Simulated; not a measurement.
# Ta4S8Sn4, PBE: a self-consistent calculation at fixed positions

Program: an electronic-structure code (development build), plane waves with its own PAW datasets. The cell is strained, with displaced atoms. It was generated, and needn't be a real material.

## Input

Lengths are in Å, energies in eV and positions fractional. Keys for the starting density, mixing and convergence are left out.

```yaml
crystal:
  lattice:
    - [4.971667, 2.912627, -0.015744]
    - [-1.652265, 2.90404, -0.00939]
    - [-0.016756, -0.06686, 17.573008]
  atoms:
    - { symbol: Ta, position: [0.163914, 0.464959, 0.250245] }
    - { symbol: Ta, position: [0.675076, 0.010966, 0.262278] }
    - { symbol: Ta, position: [0.311882, 0.031111, 0.746265] }
    - { symbol: Ta, position: [0.813455, 0.479362, 0.756393] }
    - { symbol: S, position: [0.993373, 0.009893, 0.163542] }
    - { symbol: S, position: [0.491938, 0.466652, 0.16499] }
    - { symbol: S, position: [0.002506, 0.009389, 0.661781] }
    - { symbol: S, position: [0.526176, 0.497614, 0.661807] }
    - { symbol: S, position: [0.994708, 0.970233, 0.32932] }
    - { symbol: S, position: [0.499712, 0.48656, 0.341159] }
    - { symbol: S, position: [0.012788, 0.942016, 0.830603] }
    - { symbol: S, position: [0.483636, 0.466035, 0.841507] }
    - { symbol: Sn, position: [0.979378, 0.971213, 0.999372] }
    - { symbol: Sn, position: [0.487153, 0.464774, 0.998423] }
    - { symbol: Sn, position: [0.01089, 0.04946, 0.511044] }
    - { symbol: Sn, position: [0.524419, 0.533768, 0.505313] }
kpoints:
  mp_grid: { grid: [3, 5, 1], shift: [0.5, 0.5, 0.5] }
magnetization:
  spin_polarized: false
scf:
  occupations: { method: fermi_dirac }
  lower_state_search: "off"
hamiltonian:
  pseudopotentials: { kind: paw }
  xc: pbe
basis:
  ecutwfc: 420
```

## Result

- Free energy: -71053.8576 eV per cell, -4440.8661 eV per atom (its zero depends on the PAW datasets)
- Energy extrapolated to zero smearing: -71053.7429 eV per cell
- Valence electrons: 156
- k-points at the start of the run: 8
- Spin: not polarised

Electrons near each atom are the smooth valence density's integral over a sphere (radii in Å: Ta 1.40, S 1.32, Sn 1.40). The spheres may overlap, only waves up to 11 Å⁻¹ are summed, and the values aren't ionic charges.

| Atom | Electrons |
|---|---|
| Ta 1 | 11.51 |
| Ta 2 | 11.57 |
| Ta 3 | 11.47 |
| Ta 4 | 11.47 |
| S 5 | 5.52 |
| S 6 | 5.45 |
| S 7 | 5.56 |
| S 8 | 5.55 |
| S 9 | 5.82 |
| S 10 | 5.60 |
| S 11 | 5.71 |
| S 12 | 5.51 |
| Sn 13 | 12.07 |
| Sn 14 | 12.09 |
| Sn 15 | 12.10 |
| Sn 16 | 12.10 |

Long-wave Fourier components of the smooth valence density, as the integral over the cell of the density times exp(-iG·r), in electrons:

| h k l | d, Å | Re | Im |
|---|---|---|---|
| 0 0 1 | 17.573 | -0.85 | 1.49 |
| 0 0 2 | 8.786 | -16.0 | -0.26 |
| 0 0 3 | 5.857 | 2.18 | 4.51 |
| 1 0 0 | 5.761 | 0.85 | 1.82 |
| 1 0 -1 | 5.484 | -0.11 | -1.26 |
| 1 0 1 | 5.466 | 1.09 | -1.54 |
| 1 0 -2 | 4.830 | -0.52 | 3.04 |
| 1 0 2 | 4.806 | -3.12 | -0.43 |
| 0 0 4 | 4.393 | 59.3 | -7.28 |
| 1 0 -3 | 4.119 | -1.29 | -0.20 |
| 1 0 3 | 4.096 | -1.67 | 2.74 |
| 0 0 5 | 3.514 | -1.35 | 5.36 |
| 1 0 -4 | 3.503 | -1.23 | 3.43 |
| 1 0 4 | 3.484 | 5.07 | -1.16 |

This state isn't known to be the ground state.
